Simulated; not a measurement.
# In4Br4S4, PBEsol: a self-consistent calculation at fixed positions

Program: an electronic-structure code (development build), plane waves with its own PAW datasets. The cell is a known structure type with other elements put in, at an estimated volume. It was generated, and needn't be a real material.

## Input

Lengths are in Å, energies in eV and positions fractional. Keys for the starting density, mixing and convergence are left out.

```yaml
crystal:
  lattice:
    - [8.207331, 0.0, 0.0]
    - [0.0, 9.727575, 0.0]
    - [0.0, 0.0, 3.944686]
  atoms:
    - { symbol: In, position: [0.1205, 0.1326, 0.25] }
    - { symbol: In, position: [0.8795, 0.8674, 0.75] }
    - { symbol: In, position: [0.6205, 0.3674, 0.25] }
    - { symbol: In, position: [0.3795, 0.6326, 0.75] }
    - { symbol: Br, position: [0.5133, 0.8227, 0.25] }
    - { symbol: Br, position: [0.4867, 0.1773, 0.75] }
    - { symbol: Br, position: [0.0133, 0.6773, 0.25] }
    - { symbol: Br, position: [0.9867, 0.3227, 0.75] }
    - { symbol: S, position: [0.8376, 0.0456, 0.25] }
    - { symbol: S, position: [0.1624, 0.9544, 0.75] }
    - { symbol: S, position: [0.3376, 0.4544, 0.25] }
    - { symbol: S, position: [0.6624, 0.5456, 0.75] }
kpoints:
  mp_grid: { grid: [3, 2, 5], shift: [0.0, 0.5, 0.5] }
magnetization:
  spin_polarized: false
scf:
  occupations: { method: fermi_dirac }
  lower_state_search: "off"
hamiltonian:
  pseudopotentials: { kind: paw }
  xc: pbesol
basis:
  ecutwfc: 420
```

## Result

- Free energy: -36591.5924 eV per cell, -3049.2994 eV per atom (its zero depends on the PAW datasets)
- Energy extrapolated to zero smearing: -36591.5695 eV per cell
- Valence electrons: 104
- k-points at the start of the run: 6
- Spin: not polarised

Electrons near each atom are the smooth valence density's integral over a sphere (radii in Å: In 1.40, Br 1.40, S 1.32). The spheres may overlap, only waves up to 11 Å⁻¹ are summed, and the values aren't ionic charges.

| Atom | Electrons |
|---|---|
| In 1 | 11.30 |
| In 2 | 11.30 |
| In 3 | 11.30 |
| In 4 | 11.30 |
| Br 5 | 5.98 |
| Br 6 | 5.98 |
| Br 7 | 5.98 |
| Br 8 | 5.98 |
| S 9 | 5.24 |
| S 10 | 5.24 |
| S 11 | 5.24 |
| S 12 | 5.24 |

Long-wave Fourier components of the smooth valence density, as its integral over the cell times exp(-iG·r), in electrons:

| h k l | d, Å | Re | Im |
|---|---|---|---|
| 1 1 0 | 6.273 | 21.6 | 0.00 |
| 1 -1 0 | 6.273 | 21.6 | 0.00 |
| 0 2 0 | 4.864 | -0.99 | 0.00 |
| 1 2 0 | 4.184 | -19.3 | 0.00 |
| 1 -2 0 | 4.184 | 19.3 | 0.00 |
| 2 0 0 | 4.104 | 12.5 | 0.00 |
| 2 1 0 | 3.781 | -20.2 | 0.00 |
| 2 -1 0 | 3.781 | 20.2 | 0.00 |
| 0 1 1 | 3.656 | -15.5 | 0.00 |
| 0 1 -1 | 3.656 | 15.5 | 0.00 |
| 1 1 1 | 3.339 | -4.44 | 0.00 |
| 1 1 -1 | 3.339 | 4.44 | 0.00 |
| 1 -1 1 | 3.339 | -4.44 | 0.00 |
| 1 -1 -1 | 3.339 | 4.44 | 0.00 |

This state isn't known to be the ground state.
